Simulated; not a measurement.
# Ag2S6Ta2RbLuO2, r2SCAN: a self-consistent calculation at fixed positions

Program: an electronic-structure code (development build), plane waves with its own PAW datasets. The cell is a stack of two films. It was generated, and needn't be a real material.

## Input

Lengths are in Å, energies in eV and positions fractional. Keys for the starting density, mixing and convergence are left out.

```yaml
crystal:
  lattice:
    - [7.118081, -0.051222, 0.012184]
    - [-0.821998, -3.344027, 0.012582]
    - [0.02041, -0.049753, 11.705883]
  atoms:
    - { symbol: Ag, position: [0.216631, 0.683786, 0.440742] }
    - { symbol: Ag, position: [0.146372, 0.703386, 0.112592] }
    - { symbol: S, position: [0.420214, 0.77017, 0.650934] }
    - { symbol: S, position: [0.984013, 0.562483, 0.294652] }
    - { symbol: S, position: [0.830727, 0.018291, 0.507887] }
    - { symbol: S, position: [0.536361, 0.430577, 0.17235] }
    - { symbol: Ta, position: [0.6709, 0.384031, 0.627708] }
    - { symbol: Ta, position: [0.740535, 0.014045, 0.285359] }
    - { symbol: S, position: [0.874035, 0.998093, 0.067257] }
    - { symbol: S, position: [0.562118, 0.424655, 0.408064] }
    - { symbol: Rb, position: [0.487928, 0.384729, 0.891269] }
    - { symbol: Lu, position: [0.980833, 0.636682, 0.774704] }
    - { symbol: O, position: [0.115091, 0.793188, 0.951467] }
    - { symbol: O, position: [0.804004, 0.090369, 0.868474] }
kpoints:
  mp_grid: { grid: [3, 5, 2], shift: [0.5, 0.5, 0.0] }
magnetization:
  spin_polarized: false
scf:
  occupations: { method: fermi_dirac }
  lower_state_search: "off"
hamiltonian:
  pseudopotentials: { kind: paw }
  xc: r2scan
basis:
  ecutwfc: 500
```

## Result

- Free energy: -59692.7823 eV per cell, -4263.7702 eV per atom (its zero depends on the PAW datasets)
- Energy extrapolated to zero smearing: -59692.6640 eV per cell
- Valence electrons: 146
- k-points at the start of the run: 16
- Spin: not polarised

Electrons near each atom are the smooth valence density's integral over a sphere (radii in Å: Ag 1.40, S 1.32, Ta 1.40, Rb 1.40, Lu 1.40, O 0.95). The spheres may overlap, only waves up to 11 Å⁻¹ are summed, and the values aren't ionic charges.

| Atom | Electrons |
|---|---|
| Ag 1 | 17.95 |
| Ag 2 | 18.26 |
| S 3 | 5.45 |
| S 4 | 5.70 |
| S 5 | 5.47 |
| S 6 | 5.27 |
| Ta 7 | 11.28 |
| Ta 8 | 11.23 |
| S 9 | 5.10 |
| S 10 | 5.42 |
| Rb 11 | 7.51 |
| Lu 12 | 22.88 |
| O 13 | 5.59 |
| O 14 | 5.52 |

Long-wave Fourier components of the smooth valence density, as its integral over the cell times exp(-iG·r), in electrons:

| h k l | d, Å | Re | Im |
|---|---|---|---|
| 0 0 1 | 11.706 | -1.91 | 2.45 |
| 1 0 0 | 6.925 | 26.4 | 3.28 |
| 1 0 1 | 5.974 | 4.12 | 1.69 |
| 1 0 -1 | 5.946 | 25.7 | -10.6 |
| 0 0 2 | 5.853 | -8.53 | 5.59 |
| 1 0 2 | 4.482 | -11.6 | -16.9 |
| 1 0 -2 | 4.458 | -9.40 | -26.1 |
| 0 0 3 | 3.902 | -14.4 | -21.3 |
| 2 0 0 | 3.462 | -0.02 | -16.9 |
| 1 0 3 | 3.407 | -38.5 | -16.1 |
| 1 0 -3 | 3.392 | 14.0 | 37.7 |
| 0 1 0 | 3.350 | -19.8 | 33.7 |
| 1 -1 0 | 3.333 | -35.1 | -17.7 |
| 2 0 1 | 3.325 | 1.26 | 21.3 |

This state isn't known to be the ground state.
